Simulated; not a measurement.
# Cu, PBE: a self-consistent calculation at fixed positions

Program: an electronic-structure code (development build), plane waves with its own PAW datasets. The system is an isolated atom, molecule or cluster in a periodic box.

## Input

Lengths are in Å, energies in eV and positions fractional. Keys for the starting density, mixing and convergence are left out.

```yaml
crystal:
  lattice:
    - [8.378976, 0.0, 0.0]
    - [0.0, 8.314791, 0.0]
    - [0.0, 0.0, 9.604772]
  atoms:
    - { symbol: Cu, position: [0.633772, 0.177579, 0.265756] }
kpoints:
  mp_grid: { grid: [1, 1, 1], shift: [0.0, 0.0, 0.0] }
magnetization:
  spin_polarized: false
scf:
  occupations: { method: fermi_dirac }
  lower_state_search: "off"
hamiltonian:
  pseudopotentials: { kind: paw }
  xc: pbe
basis:
  ecutwfc: 420
```

## Result

- Free energy: -6621.5762 eV per cell, -6621.5762 eV per atom (its zero depends on the PAW datasets)
- Energy extrapolated to zero smearing: -6621.4935 eV per cell
- Valence electrons: 19
- k-points at the start of the run: 1
- Spin: not polarised

Electrons near each atom are the smooth valence density's integral over a sphere (radii in Å: Cu 1.40). The spheres may overlap, only waves up to 11 Å⁻¹ are summed, and the values aren't ionic charges.

| Atom | Electrons |
|---|---|
| Cu 1 | 17.91 |

Long-wave Fourier components of the smooth valence density, as its integral over the cell times exp(-iG·r), in electrons:

| h k l | d, Å | Re | Im |
|---|---|---|---|
| 0 0 1 | 9.605 | -1.82 | -18.3 |
| 1 0 0 | 8.379 | -12.1 | 13.6 |
| 0 1 0 | 8.315 | 8.00 | -16.3 |
| 1 0 1 | 6.314 | 14.3 | 10.4 |
| 1 0 -1 | 6.314 | -11.9 | -13.0 |
| 0 1 1 | 6.286 | -16.6 | -6.16 |
| 0 1 -1 | 6.286 | 15.0 | 9.30 |
| 1 1 0 | 5.902 | 6.59 | 16.2 |
| 1 -1 0 | 5.902 | -16.9 | -4.76 |
| 1 1 1 | 5.029 | 15.1 | -7.94 |
| 1 1 -1 | 5.029 | -16.3 | 4.82 |
| 1 -1 1 | 5.029 | -2.99 | 16.8 |
| 1 -1 -1 | 5.029 | 6.23 | -15.9 |
| 0 0 2 | 4.802 | -16.6 | 3.32 |

This state isn't known to be the ground state.
